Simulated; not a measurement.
# Nd2Cu2Ga5, PBE: a self-consistent calculation at fixed positions

Program: an electronic-structure code (development build), plane waves with its own PAW datasets. The cell is a crystal's, with a point defect. It was generated, and needn't be a real material.

## Input

Lengths are in Å, energies in eV and positions fractional. Keys for the starting density, mixing and convergence are left out.

```yaml
crystal:
  lattice:
    - [0.110922, 8.485125, -0.039938]
    - [4.189377, 0.055461, -0.021215]
    - [2.148762, 2.173808, -5.213153]
  atoms:
    - { symbol: Nd, position: [0.280576, 0.581227, 0.885638] }
    - { symbol: Nd, position: [0.786946, 0.555061, 0.859894] }
    - { symbol: Cu, position: [0.093505, 0.199229, 0.65758] }
    - { symbol: Cu, position: [0.585354, 0.216862, 0.629694] }
    - { symbol: Ga, position: [0.501673, 0.927347, 0.081119] }
    - { symbol: Ga, position: [0.967865, 0.943218, 0.096822] }
    - { symbol: Ga, position: [0.403101, 0.305889, 0.350932] }
    - { symbol: Ga, position: [0.917982, 0.352584, 0.357989] }
    - { symbol: Ga, position: [0.656765, 0.834528, 0.352824] }
kpoints:
  mp_grid: { grid: [3, 5, 4], shift: [0.0, 0.5, 0.5] }
magnetization:
  spin_polarized: false
scf:
  occupations: { method: fermi_dirac }
  lower_state_search: "off"
hamiltonian:
  pseudopotentials: { kind: paw }
  xc: pbe
basis:
  ecutwfc: 420
```

## Result

- Free energy: -46827.1746 eV per cell, -5203.0194 eV per atom (its zero depends on the PAW datasets)
- Energy extrapolated to zero smearing: -46826.5235 eV per cell
- Valence electrons: 131
- k-points at the start of the run: 30
- Spin: not polarised

Electrons near each atom are the smooth valence density's integral over a sphere (radii in Å: Nd 1.40, Cu 1.40, Ga 1.40). The spheres may overlap, only waves up to 11 Å⁻¹ are summed, and the values aren't ionic charges.

| Atom | Electrons |
|---|---|
| Nd 1 | 11.49 |
| Nd 2 | 11.49 |
| Cu 3 | 18.57 |
| Cu 4 | 18.70 |
| Ga 5 | 12.32 |
| Ga 6 | 12.37 |
| Ga 7 | 12.15 |
| Ga 8 | 12.16 |
| Ga 9 | 12.25 |

Long-wave Fourier components of the smooth valence density, as its integral over the cell times exp(-iG·r), in electrons:

| h k l | d, Å | Re | Im |
|---|---|---|---|
| 1 0 0 | 7.827 | -6.40 | 10.9 |
| 1 0 1 | 5.388 | 13.2 | 0.31 |
| 0 0 1 | 5.192 | -8.14 | 2.99 |
| 2 0 1 | 3.939 | 21.1 | 5.66 |
| 2 0 0 | 3.914 | 22.9 | -9.10 |
| 0 1 1 | 3.898 | 19.5 | 25.7 |
| 0 1 0 | 3.871 | 7.33 | -24.8 |
| 1 1 1 | 3.742 | 11.1 | 10.8 |
| 1 0 -1 | 3.717 | -3.45 | -9.67 |
| 1 -1 0 | 3.656 | 4.51 | 8.02 |
| 1 1 0 | 3.309 | -12.1 | -0.67 |
| 1 -1 -1 | 3.281 | -9.99 | 3.76 |
| 2 1 1 | 3.020 | 32.8 | -4.93 |
| 2 -1 0 | 2.942 | 30.8 | -0.56 |

This state isn't known to be the ground state.
